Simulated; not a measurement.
# Si6IrLu2, a composed functional: a self-consistent calculation at fixed positions

Program: an electronic-structure code (development build), plane waves with its own PAW datasets. The cell is a known structure type with other elements put in, then strained and with its atoms displaced. It was generated, and needn't be a real material.

## Input

Lengths are in Å, energies in eV and positions fractional. Keys for the starting density, mixing and convergence are left out.

```yaml
crystal:
  lattice:
    - [3.946423, 0.020267, -0.017714]
    - [1.920722, -10.260328, 0.000756]
    - [0.017981, 0.003768, -4.012777]
  atoms:
    - { symbol: Si, position: [0.68855, 0.596679, 0.442664] }
    - { symbol: Si, position: [0.281372, 0.409583, 0.524971] }
    - { symbol: Si, position: [0.086207, 0.841543, 0.53517] }
    - { symbol: Si, position: [0.913136, 0.151364, 0.457292] }
    - { symbol: Si, position: [0.436379, 0.138565, 0.985008] }
    - { symbol: Si, position: [0.568508, 0.854832, 0.99798] }
    - { symbol: Ir, position: [0.560779, 0.006466, 0.482614] }
    - { symbol: Lu, position: [0.163477, 0.635179, 0.022354] }
    - { symbol: Lu, position: [0.860413, 0.369464, 0.04076] }
kpoints:
  mp_grid: { grid: [5, 2, 5], shift: [0.0, 0.5, 0.0] }
magnetization:
  spin_polarized: false
scf:
  occupations: { method: cold, width: 0.0554 }
  lower_state_search: "off"
hamiltonian:
  pseudopotentials: { kind: paw }
  xc: { exchange: { slater: 0.47, b88: 0.53 }, correlation: pbe }
basis:
  ecutwfc: 420
```

## Result

- Free energy: -44695.4556 eV per cell, -4966.1617 eV per atom (its zero depends on the PAW datasets)
- Energy extrapolated to zero smearing: -44695.4550 eV per cell
- Valence electrons: 91
- k-points at the start of the run: 25
- Spin: not polarised

Electrons near each atom are the smooth valence density's integral over a sphere (radii in Å: Si 1.40, Ir 1.40, Lu 1.40). The spheres may overlap, only waves up to 11 Å⁻¹ are summed, and the values aren't ionic charges.

| Atom | Electrons |
|---|---|
| Si 1 | 3.32 |
| Si 2 | 3.28 |
| Si 3 | 3.25 |
| Si 4 | 3.48 |
| Si 5 | 3.39 |
| Si 6 | 3.27 |
| Ir 7 | 16.43 |
| Lu 8 | 23.11 |
| Lu 9 | 23.07 |

Long-wave Fourier components of the smooth valence density, as its integral over the cell times exp(-iG·r), in electrons:

| h k l | d, Å | Re | Im |
|---|---|---|---|
| 0 1 0 | 10.270 | -13.5 | 0.11 |
| 0 2 0 | 5.135 | 8.75 | -1.24 |
| 0 0 1 | 4.013 | 22.8 | -9.52 |
| 1 0 0 | 3.883 | 10.1 | 2.84 |
| 1 1 0 | 3.868 | -3.83 | 4.30 |
| 0 1 -1 | 3.740 | -32.4 | -2.98 |
| 0 1 1 | 3.735 | -35.8 | 5.36 |
| 1 -1 0 | 3.434 | -45.6 | 6.34 |
| 0 3 0 | 3.423 | 36.0 | -3.07 |
| 1 2 0 | 3.404 | -39.5 | 8.53 |
| 0 2 -1 | 3.165 | -15.3 | 1.18 |
| 0 2 1 | 3.159 | -13.5 | -0.07 |
| 1 -2 0 | 2.861 | 13.8 | 1.40 |
| 1 3 0 | 2.831 | 21.2 | 0.74 |

This state isn't known to be the ground state.
